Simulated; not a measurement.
# F11V2Zr2, PBE: a self-consistent calculation at fixed positions

Program: an electronic-structure code (development build), plane waves with its own PAW datasets. The cell is a crystal's, with a point defect. It was generated, and needn't be a real material.

## Input

Lengths are in Å, energies in eV and positions fractional. Keys for the starting density, mixing and convergence are left out.

```yaml
crystal:
  lattice:
    - [-4.119045, 0.013425, 3.896968]
    - [3.955062, 0.040173, 3.732985]
    - [0.026748, 7.936591, 0.053598]
  atoms:
    - { symbol: F, position: [0.734631, 0.727617, 0.48906] }
    - { symbol: F, position: [0.257445, 0.254874, 0.496267] }
    - { symbol: F, position: [0.745375, 0.747657, 0.000791] }
    - { symbol: F, position: [0.248039, 0.739233, 0.49775] }
    - { symbol: F, position: [0.762694, 0.24309, 0.986116] }
    - { symbol: F, position: [0.256074, 0.750139, 0.004036] }
    - { symbol: F, position: [0.748109, 0.259612, 0.505628] }
    - { symbol: F, position: [0.989249, 0.990505, 0.2526] }
    - { symbol: F, position: [0.50109, 0.49565, 0.742392] }
    - { symbol: F, position: [0.000848, 0.00324, 0.75715] }
    - { symbol: F, position: [0.503895, 0.496682, 0.256629] }
    - { symbol: V, position: [0.003296, 0.005071, 0.497499], spin: 2.0 }
    - { symbol: V, position: [0.496715, 0.489513, 0.997567], spin: -2.0 }
    - { symbol: Zr, position: [0.004443, 0.993677, 0.003167] }
    - { symbol: Zr, position: [0.491894, 0.480661, 0.502161] }
kpoints:
  mp_grid: { grid: [3, 4, 3], shift: [0.5, 0.5, 0.5] }
magnetization:
  spin_polarized: true
scf:
  occupations: { method: fermi_dirac }
hamiltonian:
  pseudopotentials: { kind: paw }
  xc: pbe
basis:
  ecutwfc: 420
```

## Result

- Free energy: -23098.3821 eV per cell, -1539.8921 eV per atom (its zero depends on the PAW datasets)
- Energy extrapolated to zero smearing: -23098.3737 eV per cell
- Valence electrons: 127
- k-points at the start of the run: 18
- Spin: collinear
- Total spin moment of the cell: about -1.0 μB

Electrons near each atom are the smooth valence density's integral over a sphere (radii in Å: F 0.96, V 1.40, Zr 1.40). The spheres may overlap, only waves up to 11 Å⁻¹ are summed, and the values aren't ionic charges. The spin moments are the program's own, from other spheres that don't overlap.

| Atom | Electrons | Spin moment, μB |
|---|---|---|
| F 1 | 6.82 | 0.00 |
| F 2 | 6.92 | 0.00 |
| F 3 | 6.81 | -0.03 |
| F 4 | 6.76 | 0.01 |
| F 5 | 6.76 | -0.01 |
| F 6 | 6.76 | -0.01 |
| F 7 | 6.79 | 0.01 |
| F 8 | 6.79 | 0.00 |
| F 9 | 6.81 | -0.01 |
| F 10 | 6.77 | 0.00 |
| F 11 | 6.79 | -0.01 |
| V 12 | 12.56 | 2.04 |
| V 13 | 12.38 | -2.10 |
| Zr 14 | 10.63 | -0.09 |
| Zr 15 | 11.58 | 0.01 |

Long-wave Fourier components of the smooth valence density, as its integral over the cell times exp(-iG·r), in electrons:

| h k l | d, Å | Re | Im |
|---|---|---|---|
| 0 0 1 | 7.936 | -7.17 | -0.18 |
| 1 0 0 | 5.661 | -0.94 | 5.93 |
| 0 1 0 | 5.429 | -1.78 | 4.59 |
| 1 0 1 | 4.620 | -2.58 | 5.93 |
| 1 0 -1 | 4.597 | -2.31 | 6.84 |
| 0 1 1 | 4.512 | 0.53 | 6.71 |
| 0 1 -1 | 4.450 | -3.34 | 7.63 |
| 1 -1 0 | 4.034 | 53.3 | -1.12 |
| 0 0 2 | 3.968 | 52.8 | 2.36 |
| 1 1 0 | 3.812 | 63.9 | 0.94 |
| 1 -1 -1 | 3.607 | -6.00 | 2.16 |
| 1 -1 1 | 3.586 | -6.32 | -0.11 |
| 1 1 1 | 3.455 | 5.83 | 1.33 |
| 1 1 -1 | 3.418 | 4.49 | -0.73 |

This state isn't known to be the ground state.
